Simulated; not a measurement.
# Co6Sc2, r2SCANh: a self-consistent calculation at fixed positions

Program: an electronic-structure code (development build), plane waves with its own PAW datasets. The cell is a known structure type with other elements put in, at an estimated volume. It was generated, and needn't be a real material.

## Input

Lengths are in Å, energies in eV and positions fractional. Keys for the starting density, mixing and convergence are left out.

```yaml
crystal:
  lattice:
    - [5.324982, 0.0, 0.0]
    - [0.0, 4.3846, 0.0]
    - [0.0, 0.0, 4.686522]
  atoms:
    - { symbol: Co, position: [0.0, 0.5, 0.345] }
    - { symbol: Co, position: [0.5, 0.0, 0.655] }
    - { symbol: Co, position: [0.25, 0.0, 0.155] }
    - { symbol: Co, position: [0.75, 0.0, 0.155] }
    - { symbol: Co, position: [0.75, 0.5, 0.845] }
    - { symbol: Co, position: [0.25, 0.5, 0.845] }
    - { symbol: Sc, position: [0.0, 0.0, 0.655] }
    - { symbol: Sc, position: [0.5, 0.5, 0.345] }
kpoints:
  mp_grid: { grid: [2, 3, 3], shift: [0, 0, 0] }
magnetization:
  spin_polarized: false
scf:
  occupations: { method: fermi_dirac }
hamiltonian:
  pseudopotentials: { kind: paw }
  xc: r2scanh
basis:
  ecutwfc: 500
```

## Result

The hybrid ran on the mesh above. Its free energy and density were then corrected to a 4×4×4 mesh, by adding the change that an r2SCAN run showed between the two meshes.

- Free energy: -35057.3956 eV per cell, -4382.1745 eV per atom (its zero depends on the PAW datasets)
- Valence electrons: 124
- k-points at the start of the run: 8
- Spin: not polarised

Electrons near each atom are the smooth valence density's integral over a sphere (radii in Å: Co 1.39, Sc 1.40). The spheres may overlap, only waves up to 11 Å⁻¹ are summed, and the values aren't ionic charges.

| Atom | Electrons |
|---|---|
| Co 1 | 16.67 |
| Co 2 | 16.67 |
| Co 3 | 16.68 |
| Co 4 | 16.68 |
| Co 5 | 16.68 |
| Co 6 | 16.68 |
| Sc 7 | 9.79 |
| Sc 8 | 9.79 |

Long-wave Fourier components of the smooth valence density, as its integral over the cell times exp(-iG·r), in electrons:

| h k l | d, Å | Re | Im |
|---|---|---|---|
| 0 0 1 | 4.686 | 7.22 | 0.00 |
| 1 0 1 | 3.518 | 0.00 | -10.6 |
| 1 0 -1 | 3.518 | 0.00 | 10.6 |
| 1 1 0 | 3.385 | -12.9 | 0.00 |
| 1 -1 0 | 3.385 | -12.9 | 0.00 |
| 0 1 1 | 3.202 | 0.00 | -10.7 |
| 0 1 -1 | 3.202 | 0.00 | 10.7 |
| 1 1 1 | 2.744 | 6.99 | 0.00 |
| 1 1 -1 | 2.744 | 6.99 | 0.00 |
| 1 -1 1 | 2.744 | 6.99 | 0.00 |
| 1 -1 -1 | 2.744 | 6.99 | 0.00 |
| 2 0 0 | 2.663 | -12.3 | 0.00 |
| 0 0 2 | 2.343 | -27.5 | 0.00 |
| 2 0 1 | 2.315 | -41.6 | 0.00 |

This state isn't known to be the ground state.
